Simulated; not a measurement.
# CsP3Tl4, PBE with spin-orbit coupling: a self-consistent calculation at fixed positions

Program: an electronic-structure code (development build), plane waves with its own PAW datasets. The cell is a known structure type with other elements put in, then strained and with its atoms displaced. It was generated, and needn't be a real material.

## Input

Lengths are in Å, energies in eV and positions fractional. Keys for the starting density, mixing and convergence are left out.

```yaml
crystal:
  lattice:
    - [4.65706, -0.015286, 0.038671]
    - [-0.015286, 4.725573, 0.015484]
    - [0.097807, 0.039163, 11.523502]
  atoms:
    - { symbol: Cs, position: [0.040969, 0.94712, 0.481043] }
    - { symbol: P, position: [0.588108, 0.544504, 0.275443] }
    - { symbol: P, position: [0.458084, 0.460146, 0.731604] }
    - { symbol: P, position: [0.902641, 0.018882, 0.027116] }
    - { symbol: Tl, position: [0.031493, 0.510547, 0.16666] }
    - { symbol: Tl, position: [0.488922, 0.029966, 0.135578] }
    - { symbol: Tl, position: [0.003326, 0.452343, 0.868143] }
    - { symbol: Tl, position: [0.526003, 0.017025, 0.821811] }
kpoints:
  mp_grid: { grid: [4, 4, 2], shift: [0.5, 0.0, 0.0] }
magnetization:
  noncollinear: true
  spin_orbit: true
scf:
  occupations: { method: gaussian, width: 0.0214 }
hamiltonian:
  pseudopotentials: { kind: paw_fr }
  xc: pbe
basis:
  ecutwfc: 420
```

## Result

- Free energy: -53858.4772 eV per cell, -6732.3096 eV per atom (its zero depends on the PAW datasets)
- Energy extrapolated to zero smearing: -53858.4763 eV per cell
- Valence electrons: 76
- k-points at the start of the run: 16
- Spin: spinor wavefunctions, with every site's spin moment under 0.01 μB

Electrons near each atom are the smooth valence density's integral over a sphere (radii in Å: Cs 1.40, P 1.39, Tl 1.40). The spheres may overlap, only waves up to 11 Å⁻¹ are summed, and the values aren't ionic charges.

| Atom | Electrons |
|---|---|
| Cs 1 | 6.67 |
| P 2 | 4.38 |
| P 3 | 4.44 |
| P 4 | 4.51 |
| Tl 5 | 11.41 |
| Tl 6 | 11.48 |
| Tl 7 | 11.35 |
| Tl 8 | 11.43 |

Long-wave Fourier components of the smooth valence density, as its integral over the cell times exp(-iG·r), in electrons:

| h k l | d, Å | Re | Im |
|---|---|---|---|
| 0 0 1 | 11.522 | 23.3 | -1.53 |
| 0 0 2 | 5.761 | -12.0 | -0.22 |
| 0 1 0 | 4.725 | 2.09 | -3.59 |
| 1 0 0 | 4.657 | 1.72 | 0.18 |
| 0 1 1 | 4.382 | 2.47 | -3.43 |
| 0 1 -1 | 4.362 | -5.38 | -6.93 |
| 1 0 1 | 4.343 | -1.48 | -1.62 |
| 1 0 -1 | 4.292 | -0.01 | 5.66 |
| 0 0 3 | 3.841 | -30.5 | -4.33 |
| 0 1 2 | 3.666 | 10.7 | -0.78 |
| 1 0 2 | 3.652 | 8.87 | 2.87 |
| 0 1 -2 | 3.642 | 8.31 | 4.13 |
| 1 0 -2 | 3.592 | 14.3 | -3.25 |
| 1 -1 0 | 3.328 | -20.9 | 0.70 |

This state isn't known to be the ground state.
